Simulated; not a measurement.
# Mo2Se2Os2, PBE: a self-consistent calculation at fixed positions

Program: an electronic-structure code (development build), plane waves with its own PAW datasets. The cell is a known structure type with other elements put in, then strained and with its atoms displaced. It was generated, and needn't be a real material.

## Input

Lengths are in Å, energies in eV and positions fractional. Keys for the starting density, mixing and convergence are left out.

```yaml
crystal:
  lattice:
    - [5.245976, 0.104399, 0.088763]
    - [0.100592, 4.967183, 0.011782]
    - [0.149708, 0.020624, 8.573162]
  atoms:
    - { symbol: Mo, position: [0.99967, 0.984949, 0.575575] }
    - { symbol: Mo, position: [0.484577, 0.558556, 0.443211] }
    - { symbol: Se, position: [0.024453, 0.954484, 0.99054] }
    - { symbol: Se, position: [0.512516, 0.479095, 0.982605] }
    - { symbol: Os, position: [0.033932, 0.497493, 0.286245] }
    - { symbol: Os, position: [0.536962, 0.013316, 0.756888] }
kpoints:
  mp_grid: { grid: [4, 4, 2], shift: [0.0, 0.5, 0.5] }
magnetization:
  spin_polarized: false
scf:
  occupations: { method: fermi_dirac }
  lower_state_search: "off"
hamiltonian:
  pseudopotentials: { kind: paw }
  xc: pbe
basis:
  ecutwfc: 420
```

## Result

- Free energy: -43600.9648 eV per cell, -7266.8275 eV per atom (its zero depends on the PAW datasets)
- Energy extrapolated to zero smearing: -43600.7662 eV per cell
- Valence electrons: 92
- k-points at the start of the run: 16
- Spin: not polarised

Electrons near each atom are the smooth valence density's integral over a sphere (radii in Å: Mo 1.40, Se 1.40, Os 1.40). The spheres may overlap, only waves up to 11 Å⁻¹ are summed, and the values aren't ionic charges.

| Atom | Electrons |
|---|---|
| Mo 1 | 11.92 |
| Mo 2 | 11.95 |
| Se 3 | 14.51 |
| Se 4 | 14.51 |
| Os 5 | 14.15 |
| Os 6 | 14.10 |

Long-wave Fourier components of the smooth valence density, as its integral over the cell times exp(-iG·r), in electrons:

| h k l | d, Å | Re | Im |
|---|---|---|---|
| 0 0 1 | 8.569 | 4.05 | 4.31 |
| 1 0 0 | 5.240 | 0.02 | -1.85 |
| 0 1 0 | 4.964 | 0.19 | 5.76 |
| 1 0 1 | 4.540 | -8.56 | -15.2 |
| 1 0 -1 | 4.404 | 2.87 | 16.2 |
| 0 1 1 | 4.303 | 4.34 | 28.2 |
| 0 1 -1 | 4.288 | 1.11 | -32.8 |
| 0 0 2 | 4.285 | 16.5 | 9.03 |
| 1 1 0 | 3.678 | 21.1 | 6.27 |
| 1 -1 0 | 3.534 | 18.5 | -0.44 |
| 1 1 1 | 3.413 | 7.22 | 6.15 |
| 1 0 2 | 3.374 | 1.06 | -11.6 |
| 1 1 -1 | 3.348 | 12.2 | 0.16 |
| 1 -1 1 | 3.291 | 11.9 | -7.90 |

This state isn't known to be the ground state.
